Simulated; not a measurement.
# KRbOsCl6, PBE: a self-consistent calculation at fixed positions

Program: an electronic-structure code (development build), plane waves with its own PAW datasets. The cell is a crystal's, with a point defect. It was generated, and needn't be a real material.

## Input

Lengths are in Å, energies in eV and positions fractional. Keys for the starting density, mixing and convergence are left out.

```yaml
crystal:
  lattice:
    - [-0.022927, 5.132895, 5.014026]
    - [4.932263, 0.053619, 4.937479]
    - [5.039859, 5.163946, -0.053978]
  atoms:
    - { symbol: K, position: [0.245614, 0.227271, 0.253002] }
    - { symbol: Rb, position: [0.771801, 0.806642, 0.691979] }
    - { symbol: Os, position: [0.033038, 0.950466, 0.073572] }
    - { symbol: Cl, position: [0.762384, 0.236197, 0.198024] }
    - { symbol: Cl, position: [0.243777, 0.760715, 0.264907] }
    - { symbol: Cl, position: [0.243881, 0.746899, 0.781445] }
    - { symbol: Cl, position: [0.726505, 0.261816, 0.749905] }
    - { symbol: Cl, position: [0.210623, 0.205859, 0.815229] }
    - { symbol: Cl, position: [0.768688, 0.749963, 0.228566] }
kpoints:
  mp_grid: { grid: [3, 3, 3], shift: [0.0, 0.5, 0.0] }
magnetization:
  spin_polarized: false
scf:
  occupations: { method: cold, width: 0.1638 }
  lower_state_search: "off"
hamiltonian:
  pseudopotentials: { kind: paw }
  xc: pbe
basis:
  ecutwfc: 420
```

## Result

- Free energy: -22674.4462 eV per cell, -2519.3829 eV per atom (its zero depends on the PAW datasets)
- Energy extrapolated to zero smearing: -22674.4241 eV per cell
- Valence electrons: 76
- k-points at the start of the run: 14
- Spin: not polarised

Electrons near each atom are the smooth valence density's integral over a sphere (radii in Å: K 1.40, Rb 1.40, Os 1.40, Cl 1.28). The spheres may overlap, only waves up to 11 Å⁻¹ are summed, and the values aren't ionic charges.

| Atom | Electrons |
|---|---|
| K 1 | 7.78 |
| Rb 2 | 7.45 |
| Os 3 | 15.21 |
| Cl 4 | 6.35 |
| Cl 5 | 6.47 |
| Cl 6 | 6.16 |
| Cl 7 | 6.14 |
| Cl 8 | 6.33 |
| Cl 9 | 6.21 |

Long-wave Fourier components of the smooth valence density, as its integral over the cell times exp(-iG·r), in electrons:

| h k l | d, Å | Re | Im |
|---|---|---|---|
| 0 0 1 | 5.894 | 15.0 | -6.70 |
| 1 0 0 | 5.846 | 16.5 | -2.87 |
| 1 1 1 | 5.808 | 12.7 | -3.70 |
| 0 1 0 | 5.727 | 18.1 | 3.47 |
| 1 0 1 | 5.121 | 7.54 | -10.5 |
| 1 1 0 | 5.001 | 11.8 | 1.72 |
| 0 1 1 | 4.996 | 10.5 | -5.34 |
| 1 1 2 | 3.606 | 10.0 | -7.06 |
| 2 1 1 | 3.587 | 10.9 | -7.10 |
| 1 0 -1 | 3.582 | 13.1 | 0.76 |
| 0 1 -1 | 3.570 | 8.98 | 2.93 |
| 1 -1 0 | 3.546 | 11.1 | -6.25 |
| 1 2 1 | 3.489 | 12.2 | -4.83 |
| 1 0 2 | 3.092 | 13.2 | -7.15 |

This state isn't known to be the ground state.
